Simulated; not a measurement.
# Ta2O7K2Al, a composed functional: a self-consistent calculation at fixed positions

Program: an electronic-structure code (development build), plane waves with its own PAW datasets. The cell is a known structure type with other elements put in, at an estimated volume. It was generated, and needn't be a real material.

## Input

Lengths are in Å, energies in eV and positions fractional. Keys for the starting density, mixing and convergence are left out.

```yaml
crystal:
  lattice:
    - [0.0, 3.918927, 0.0]
    - [3.918927, 0.0, 0.0]
    - [1.959464, 1.959464, -10.709748]
  atoms:
    - { symbol: Ta, position: [0.40372, 0.40372, 0.19256] }
    - { symbol: Ta, position: [0.59628, 0.59628, 0.80744] }
    - { symbol: O, position: [0.6798, 0.6798, 0.6404] }
    - { symbol: O, position: [0.3202, 0.3202, 0.3596] }
    - { symbol: O, position: [0.5, 0.5, 0.0] }
    - { symbol: O, position: [0.0862, 0.5862, 0.8276] }
    - { symbol: O, position: [0.5862, 0.0862, 0.8276] }
    - { symbol: O, position: [0.9138, 0.4138, 0.1724] }
    - { symbol: O, position: [0.4138, 0.9138, 0.1724] }
    - { symbol: K, position: [0.1934, 0.1934, 0.6132] }
    - { symbol: K, position: [0.8066, 0.8066, 0.3868] }
    - { symbol: Al, position: [0.0, 0.0, 0.0] }
kpoints:
  mp_grid: { grid: [5, 5, 2], shift: [0.0, 0.0, 0.0] }
magnetization:
  spin_polarized: false
scf:
  occupations: { method: gaussian, width: 0.2885 }
  lower_state_search: "off"
hamiltonian:
  pseudopotentials: { kind: paw }
  xc: { exchange: { b88: 0.32, rpw86: 0.68 }, correlation: pbe }
basis:
  ecutwfc: 420
```

## Result

- Free energy: -27645.8063 eV per cell, -2303.8172 eV per atom (its zero depends on the PAW datasets)
- Energy extrapolated to zero smearing: -27645.7606 eV per cell
- Valence electrons: 89
- k-points at the start of the run: 18
- Spin: not polarised

Electrons near each atom are the smooth valence density's integral over a sphere (radii in Å: Ta 1.40, O 0.95, K 1.40, Al 1.40). The spheres may overlap, only waves up to 11 Å⁻¹ are summed, and the values aren't ionic charges.

| Atom | Electrons |
|---|---|
| Ta 1 | 12.30 |
| Ta 2 | 12.30 |
| O 3 | 5.80 |
| O 4 | 5.80 |
| O 5 | 5.73 |
| O 6 | 5.81 |
| O 7 | 5.81 |
| O 8 | 5.81 |
| O 9 | 5.81 |
| K 10 | 7.89 |
| K 11 | 7.89 |
| Al 12 | 1.43 |

Long-wave Fourier components of the smooth valence density, as its integral over the cell times exp(-iG·r), in electrons:

| h k l | d, Å | Re | Im |
|---|---|---|---|
| 0 0 1 | 10.710 | 7.78 | 0.00 |
| 0 0 2 | 5.355 | -20.3 | 0.00 |
| 0 1 0 | 3.855 | -17.8 | 0.00 |
| 1 0 0 | 3.855 | -17.8 | 0.00 |
| 0 1 1 | 3.855 | -17.8 | 0.00 |
| 1 0 1 | 3.855 | -17.8 | 0.00 |
| 0 0 3 | 3.570 | -12.3 | 0.00 |
| 0 1 2 | 3.435 | -1.02 | 0.00 |
| 0 1 -1 | 3.435 | -1.02 | 0.00 |
| 1 0 2 | 3.435 | -1.02 | 0.00 |
| 1 0 -1 | 3.435 | -1.02 | 0.00 |
| 0 1 -2 | 2.892 | 10.5 | 0.00 |
| 1 0 -2 | 2.892 | 10.5 | 0.00 |
| 0 1 3 | 2.892 | 10.5 | 0.00 |

This state isn't known to be the ground state.
